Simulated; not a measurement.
# Nd2Sc6, PBE: a self-consistent calculation at fixed positions

Program: an electronic-structure code (development build), plane waves with its own PAW datasets. The cell is a known structure type with other elements put in, at an estimated volume. It was generated, and needn't be a real material.

## Input

Lengths are in Å, energies in eV and positions fractional. Keys for the starting density, mixing and convergence are left out.

```yaml
crystal:
  lattice:
    - [4.31383816, 0.0, 4.31383816]
    - [0.0, 4.31383816, 0.0]
    - [4.31383816, 0.0, -4.31383816]
  atoms:
    - { symbol: Nd, position: [0.0, 0.0, 0.0] }
    - { symbol: Nd, position: [0.5, 0.0, 0.5] }
    - { symbol: Sc, position: [0.25, 0.5, 0.75] }
    - { symbol: Sc, position: [0.75, 0.5, 0.25] }
    - { symbol: Sc, position: [0.0, 0.0, 0.5] }
    - { symbol: Sc, position: [0.5, 0.0, 0.0] }
    - { symbol: Sc, position: [0.25, 0.5, 0.25] }
    - { symbol: Sc, position: [0.75, 0.5, 0.75] }
kpoints:
  mp_grid: { grid: [3, 4, 3], shift: [0.0, 0.5, 0.0] }
magnetization:
  spin_polarized: true
scf:
  occupations: { method: cold, width: 0.0197 }
hamiltonian:
  pseudopotentials: { kind: paw }
  xc: pbe
basis:
  ecutwfc: 420
```

## Result

- Free energy: -27473.6844 eV per cell, -3434.2105 eV per atom (its zero depends on the PAW datasets)
- Energy extrapolated to zero smearing: -27473.6840 eV per cell
- Valence electrons: 94
- k-points at the start of the run: 18 (the crystal's symmetry wasn't imposed)
- Spin: collinear
- Total spin moment of the cell: about 0.4 μB

Electrons near each atom are the smooth valence density's integral over a sphere (radii in Å: Nd 1.40, Sc 1.40). The spheres may overlap, only waves up to 11 Å⁻¹ are summed, and the values aren't ionic charges. The spin moments are the program's own, from other spheres that don't overlap.

| Atom | Electrons | Spin moment, μB |
|---|---|---|
| Nd 1 | 11.97 | -3.25 |
| Nd 2 | 11.97 | 3.31 |
| Sc 3 | 9.82 | 0.03 |
| Sc 4 | 9.82 | 0.03 |
| Sc 5 | 9.82 | 0.05 |
| Sc 6 | 9.82 | 0.05 |
| Sc 7 | 9.83 | 0.03 |
| Sc 8 | 9.83 | 0.03 |

Long-wave Fourier components of the smooth valence density, as its integral over the cell times exp(-iG·r), in electrons:

| h k l | d, Å | Re | Im |
|---|---|---|---|
| 0 1 0 | 4.314 | 2.52 | 0.00 |
| 1 0 1 | 4.314 | 2.54 | 0.00 |
| 1 0 -1 | 4.314 | 2.54 | 0.00 |
| 0 0 2 | 3.050 | 0.55 | 0.00 |
| 1 1 1 | 3.050 | 0.54 | 0.00 |
| 1 1 -1 | 3.050 | 0.54 | 0.00 |
| 1 -1 1 | 3.050 | 0.54 | 0.00 |
| 1 -1 -1 | 3.050 | 0.54 | 0.00 |
| 2 0 0 | 3.050 | 0.55 | 0.00 |
| 0 1 2 | 2.491 | 41.7 | 0.00 |
| 0 1 -2 | 2.491 | 41.7 | 0.00 |
| 2 1 0 | 2.491 | 41.7 | 0.00 |
| 2 -1 0 | 2.491 | 41.7 | 0.00 |
| 0 2 0 | 2.157 | 34.7 | 0.00 |

This state isn't known to be the ground state. An open f shell has many self-consistent states, and a run often ends in a higher one.
